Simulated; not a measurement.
# Sr2Bi2HNbGa2, PBE with spin-orbit coupling: a self-consistent calculation at fixed positions

Program: an electronic-structure code (development build), plane waves with its own PAW datasets. The cell is a crystal's, with a point defect. It was generated, and needn't be a real material.

## Input

Lengths are in Å, energies in eV and positions fractional. Keys for the starting density, mixing and convergence are left out.

```yaml
crystal:
  lattice:
    - [7.004557, 4.04461, -0.005363]
    - [-2.332885, 4.041202, 0.002143]
    - [-0.004346, 0.000357, 5.407843]
  atoms:
    - { symbol: Sr, position: [0.989466, 0.975173, 0.002051] }
    - { symbol: Sr, position: [0.512382, 0.502492, 0.987095] }
    - { symbol: Bi, position: [0.164171, 0.490333, 0.472239] }
    - { symbol: Bi, position: [0.664017, 0.011417, 0.440141] }
    - { symbol: H, position: [0.351477, 0.022909, 0.929209] }
    - { symbol: Nb, position: [0.840483, 0.484982, 0.947791], spin: 1, spin_axis: [-0.0008, 7.0e-05, 1.0] }
    - { symbol: Ga, position: [0.332601, 0.030457, 0.617281] }
    - { symbol: Ga, position: [0.833693, 0.525406, 0.594603] }
kpoints:
  mp_grid: { grid: [3, 4, 4], shift: [0.0, 0.5, 0.0] }
magnetization:
  noncollinear: true
  spin_orbit: true
scf:
  occupations: { method: fermi_dirac, width: 0.0344 }
hamiltonian:
  pseudopotentials: { kind: paw_fr }
  xc: pbe
basis:
  ecutwfc: 420
```

## Result

- Free energy: -44094.2537 eV per cell, -5511.7817 eV per atom (its zero depends on the PAW datasets)
- Energy extrapolated to zero smearing: -44094.2420 eV per cell
- Valence electrons: 90
- k-points at the start of the run: 48
- Spin: spinor wavefunctions
- Total spin moment of the cell: about (0.6, -0.2, 0.8) μB

Electrons near each atom are the smooth valence density's integral over a sphere (radii in Å: Sr 1.40, Bi 1.40, H 0.66, Nb 1.40, Ga 1.40). The spheres may overlap, only waves up to 11 Å⁻¹ are summed, and the values aren't ionic charges. The spin moments are the program's own, under a smooth weight round each atom that overlaps its neighbours', so an atom can show some of a neighbour's spin and they needn't add up to the total.

| Atom | Electrons | Spin moment (x, y, z), μB |
|---|---|---|
| Sr 1 | 8.30 | 0.05, -0.01, 0.06 |
| Sr 2 | 8.13 | 0.03, -0.01, 0.04 |
| Bi 3 | 12.94 | 0.00, 0.00, 0.00 |
| Bi 4 | 12.91 | -0.01, 0.00, -0.01 |
| H 5 | 0.65 | 0.00, 0.00, 0.00 |
| Nb 6 | 12.22 | 0.32, -0.12, 0.44 |
| Ga 7 | 12.08 | 0.00, 0.00, 0.00 |
| Ga 8 | 13.14 | 0.02, -0.01, 0.03 |

Long-wave Fourier components of the smooth valence density, as its integral over the cell times exp(-iG·r), in electrons:

| h k l | d, Å | Re | Im |
|---|---|---|---|
| 1 0 0 | 8.088 | 5.91 | 10.5 |
| 0 0 1 | 5.408 | -15.2 | 11.9 |
| 0 1 0 | 4.666 | -9.17 | -1.70 |
| 1 0 -1 | 4.498 | 3.32 | 6.37 |
| 1 0 1 | 4.493 | 4.15 | 9.24 |
| 2 0 0 | 4.044 | -12.1 | 8.71 |
| 1 1 0 | 4.042 | -16.5 | -6.10 |
| 1 -1 0 | 4.042 | -11.5 | -10.8 |
| 0 1 1 | 3.534 | -5.28 | -2.26 |
| 0 1 -1 | 3.531 | -5.90 | 5.01 |
| 2 0 -1 | 3.241 | 38.6 | 13.1 |
| 1 -1 -1 | 3.240 | 1.70 | -4.27 |
| 1 1 1 | 3.238 | 39.4 | -15.0 |
| 1 1 -1 | 3.237 | 8.55 | -2.55 |

This state isn't known to be the ground state.
